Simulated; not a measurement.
# As2Sc2Be2, PBE: a self-consistent calculation at fixed positions

Program: an electronic-structure code (development build), plane waves with its own PAW datasets. The cell is a known structure type with other elements put in, then strained and with its atoms displaced. It was generated, and needn't be a real material.

## Input

Lengths are in Å, energies in eV and positions fractional. Keys for the starting density, mixing and convergence are left out.

```yaml
crystal:
  lattice:
    - [4.0872, 0.019592, 0.012809]
    - [0.019592, 4.065689, -0.01643]
    - [0.021248, -0.027255, 6.78814]
  atoms:
    - { symbol: As, position: [0.992438, 0.523203, 0.781692] }
    - { symbol: As, position: [0.460432, 0.997059, 0.22463] }
    - { symbol: Sc, position: [0.082933, 0.483812, 0.363923] }
    - { symbol: Sc, position: [0.496737, 0.046882, 0.643719] }
    - { symbol: Be, position: [0.023209, 0.036845, 0.011302] }
    - { symbol: Be, position: [0.52346, 0.516149, 0.012842] }
kpoints:
  mp_grid: { grid: [5, 5, 3], shift: [0.0, 0.5, 0.0] }
magnetization:
  spin_polarized: false
scf:
  occupations: { method: fermi_dirac }
  lower_state_search: "off"
hamiltonian:
  pseudopotentials: { kind: paw }
  xc: pbe
basis:
  ecutwfc: 420
```

## Result

- Free energy: -14171.1032 eV per cell, -2361.8505 eV per atom (its zero depends on the PAW datasets)
- Energy extrapolated to zero smearing: -14171.0438 eV per cell
- Valence electrons: 56
- k-points at the start of the run: 38
- Spin: not polarised

Electrons near each atom are the smooth valence density's integral over a sphere (radii in Å: As 1.40, Sc 1.40, Be 1.31). The spheres may overlap, only waves up to 11 Å⁻¹ are summed, and the values aren't ionic charges.

| Atom | Electrons |
|---|---|
| As 1 | 14.07 |
| As 2 | 14.18 |
| Sc 3 | 9.51 |
| Sc 4 | 9.43 |
| Be 5 | 1.64 |
| Be 6 | 1.60 |

Long-wave Fourier components of the smooth valence density, as its integral over the cell times exp(-iG·r), in electrons:

| h k l | d, Å | Re | Im |
|---|---|---|---|
| 0 0 1 | 6.788 | -4.36 | -0.05 |
| 1 0 0 | 4.087 | -0.69 | -6.51 |
| 0 1 0 | 4.065 | -0.21 | -1.29 |
| 1 0 1 | 3.511 | -4.95 | 13.3 |
| 0 1 -1 | 3.500 | 0.33 | 13.0 |
| 1 0 -1 | 3.492 | 6.65 | -9.03 |
| 0 1 1 | 3.475 | -0.29 | -8.94 |
| 0 0 2 | 3.394 | -21.3 | 0.69 |
| 1 1 0 | 2.896 | -29.8 | 2.20 |
| 1 -1 0 | 2.869 | -28.8 | -2.42 |
| 1 1 -1 | 2.665 | 6.88 | -2.25 |
| 1 1 1 | 2.663 | 1.32 | -3.50 |
| 1 -1 1 | 2.652 | 7.22 | -2.55 |
| 1 -1 -1 | 2.633 | 0.10 | -0.92 |

This state isn't known to be the ground state.
